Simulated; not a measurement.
# S8Ho4Cu4, PBE: a self-consistent calculation at fixed positions

Program: an electronic-structure code (development build), plane waves with its own PAW datasets. The cell matches entry 7221517 of the Crystallography Open Database, at 1.010 times its volume per atom.

## Input

Lengths are in Å, energies in eV and positions fractional. Keys for the starting density, mixing and convergence are left out.

```yaml
crystal:
  lattice:
    - [13.414277, 0.0, 0.0]
    - [0.0, 3.979469, 0.0]
    - [0.0, 0.0, 6.2883]
  atoms:
    - { symbol: S, position: [0.4617, 0.25, 0.76] }
    - { symbol: S, position: [0.0383, 0.75, 0.26] }
    - { symbol: S, position: [0.9617, 0.25, 0.74] }
    - { symbol: S, position: [0.5383, 0.75, 0.24] }
    - { symbol: Ho, position: [0.13474, 0.25, 0.49299] }
    - { symbol: Ho, position: [0.36526, 0.75, 0.99299] }
    - { symbol: Ho, position: [0.63474, 0.25, 0.00701] }
    - { symbol: Ho, position: [0.86526, 0.75, 0.50701] }
    - { symbol: Cu, position: [0.4469, 0.25, 0.389] }
    - { symbol: Cu, position: [0.0531, 0.75, 0.889] }
    - { symbol: Cu, position: [0.9469, 0.25, 0.111] }
    - { symbol: Cu, position: [0.5531, 0.75, 0.611] }
    - { symbol: S, position: [0.2931, 0.25, 0.2313] }
    - { symbol: S, position: [0.2069, 0.75, 0.7313] }
    - { symbol: S, position: [0.7931, 0.25, 0.2687] }
    - { symbol: S, position: [0.7069, 0.75, 0.7687] }
kpoints:
  mp_grid: { grid: [2, 5, 3], shift: [0.0, 0.0, 0.5] }
magnetization:
  spin_polarized: false
scf:
  occupations: { method: fermi_dirac }
  lower_state_search: "off"
hamiltonian:
  pseudopotentials: { kind: paw }
  xc: pbe
basis:
  ecutwfc: 420
```

## Result

- Free energy: -79005.2092 eV per cell, -4937.8256 eV per atom (its zero depends on the PAW datasets)
- Energy extrapolated to zero smearing: -79003.8494 eV per cell
- Valence electrons: 208
- k-points at the start of the run: 12
- Spin: not polarised

Electrons near each atom are the smooth valence density's integral over a sphere (radii in Å: S 1.32, Ho 1.40, Cu 1.40). The spheres may overlap, only waves up to 11 Å⁻¹ are summed, and the values aren't ionic charges.

| Atom | Electrons |
|---|---|
| S 1 | 5.43 |
| S 2 | 5.43 |
| S 3 | 5.43 |
| S 4 | 5.43 |
| Ho 5 | 18.95 |
| Ho 6 | 18.95 |
| Ho 7 | 18.95 |
| Ho 8 | 18.95 |
| Cu 9 | 18.52 |
| Cu 10 | 18.52 |
| Cu 11 | 18.52 |
| Cu 12 | 18.52 |
| S 13 | 5.43 |
| S 14 | 5.43 |
| S 15 | 5.43 |
| S 16 | 5.43 |

Long-wave Fourier components of the smooth valence density, as the integral over the cell of the density times exp(-iG·r), in electrons:

| h k l | d, Å | Re | Im |
|---|---|---|---|
| 2 0 0 | 6.707 | 47.2 | 0.00 |
| 1 0 1 | 5.694 | 0.92 | 0.00 |
| 1 0 -1 | 5.694 | 0.92 | 0.00 |
| 2 0 1 | 4.587 | 24.7 | 0.00 |
| 2 0 -1 | 4.587 | -24.7 | 0.00 |
| 3 0 1 | 3.644 | 76.4 | 0.00 |
| 3 0 -1 | 3.644 | 76.4 | 0.00 |
| 2 1 0 | 3.422 | -7.66 | 0.00 |
| 2 -1 0 | 3.422 | 7.66 | 0.00 |
| 0 1 1 | 3.363 | -41.6 | 0.00 |
| 0 1 -1 | 3.363 | 41.6 | 0.00 |
| 4 0 0 | 3.354 | -29.1 | 0.00 |
| 1 1 1 | 3.262 | 56.2 | 0.00 |
| 1 1 -1 | 3.262 | 56.2 | 0.00 |

This state isn't known to be the ground state. Spin polarisation was switched off, and a magnetic state may lie much lower.
